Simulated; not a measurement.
# KPdS2, ωPBEh: a self-consistent calculation at fixed positions

Program: an electronic-structure code (development build), plane waves with its own PAW datasets. The cell is a known structure type with other elements put in, then strained and with its atoms displaced. It was generated, and needn't be a real material.

## Input

Lengths are in Å, energies in eV and positions fractional. Keys for the starting density, mixing and convergence are left out.

```yaml
crystal:
  lattice:
    - [1.913202, 3.407566, 0.048262]
    - [-1.979819, 3.446028, 0.015956]
    - [0.079452, -2.218833, 7.011947]
  atoms:
    - { symbol: K, position: [0.059315, 0.979244, 0.980373], spin: 0.0 }
    - { symbol: Pd, position: [0.496382, 0.49623, 0.491446], spin: 1.0 }
    - { symbol: S, position: [0.145324, 0.28921, 0.691315], spin: 0.0 }
    - { symbol: S, position: [0.743721, 0.741715, 0.319336], spin: 0.0 }
kpoints:
  mp_grid: { grid: [5, 5, 3], shift: [0, 0, 0] }
magnetization:
  spin_polarized: true
scf:
  occupations: { method: methfessel_paxton, width: 0.1363 }
hamiltonian:
  pseudopotentials: { kind: paw }
  xc: wpbeh
basis:
  ecutwfc: 420
```

## Result

- Free energy: -10320.4912 eV per cell, -2580.1228 eV per atom (its zero depends on the PAW datasets)
- Energy extrapolated to zero smearing: -10320.4913 eV per cell
- Valence electrons: 39
- k-points at the start of the run: 38
- Spin: collinear
- Total spin moment of the cell: about 1.0 μB

Electrons near each atom are the smooth valence density's integral over a sphere (radii in Å: K 1.40, Pd 1.40, S 1.32). The spheres may overlap, only waves up to 11 Å⁻¹ are summed, and the values aren't ionic charges. The spin moments are the program's own, from other spheres that don't overlap.

| Atom | Electrons | Spin moment, μB |
|---|---|---|
| K 1 | 7.88 | 0.01 |
| Pd 2 | 17.06 | 0.49 |
| S 3 | 5.23 | 0.17 |
| S 4 | 5.22 | 0.18 |

Long-wave Fourier components of the smooth valence density, as its integral over the cell times exp(-iG·r), in electrons:

| h k l | d, Å | Re | Im |
|---|---|---|---|
| 0 0 1 | 7.032 | -12.8 | 0.24 |
| 0 0 2 | 3.516 | 13.6 | 3.06 |
| 1 1 -1 | 3.371 | -5.93 | -1.50 |
| 0 1 0 | 3.367 | -7.97 | 0.52 |
| 1 0 0 | 3.326 | -5.52 | -1.70 |
| 1 1 0 | 3.277 | 11.8 | -2.27 |
| 0 1 -1 | 3.252 | 12.6 | 0.00 |
| 1 0 -1 | 3.176 | 11.4 | -5.09 |
| 1 0 1 | 2.862 | 19.3 | 0.83 |
| 0 1 1 | 2.859 | 20.2 | 1.49 |
| 1 1 -2 | 2.848 | 19.0 | -1.74 |
| 1 1 1 | 2.684 | -3.88 | -1.15 |
| 0 1 -2 | 2.660 | -2.63 | 0.28 |
| 1 0 -2 | 2.596 | -4.97 | -0.93 |

This state isn't known to be the ground state.
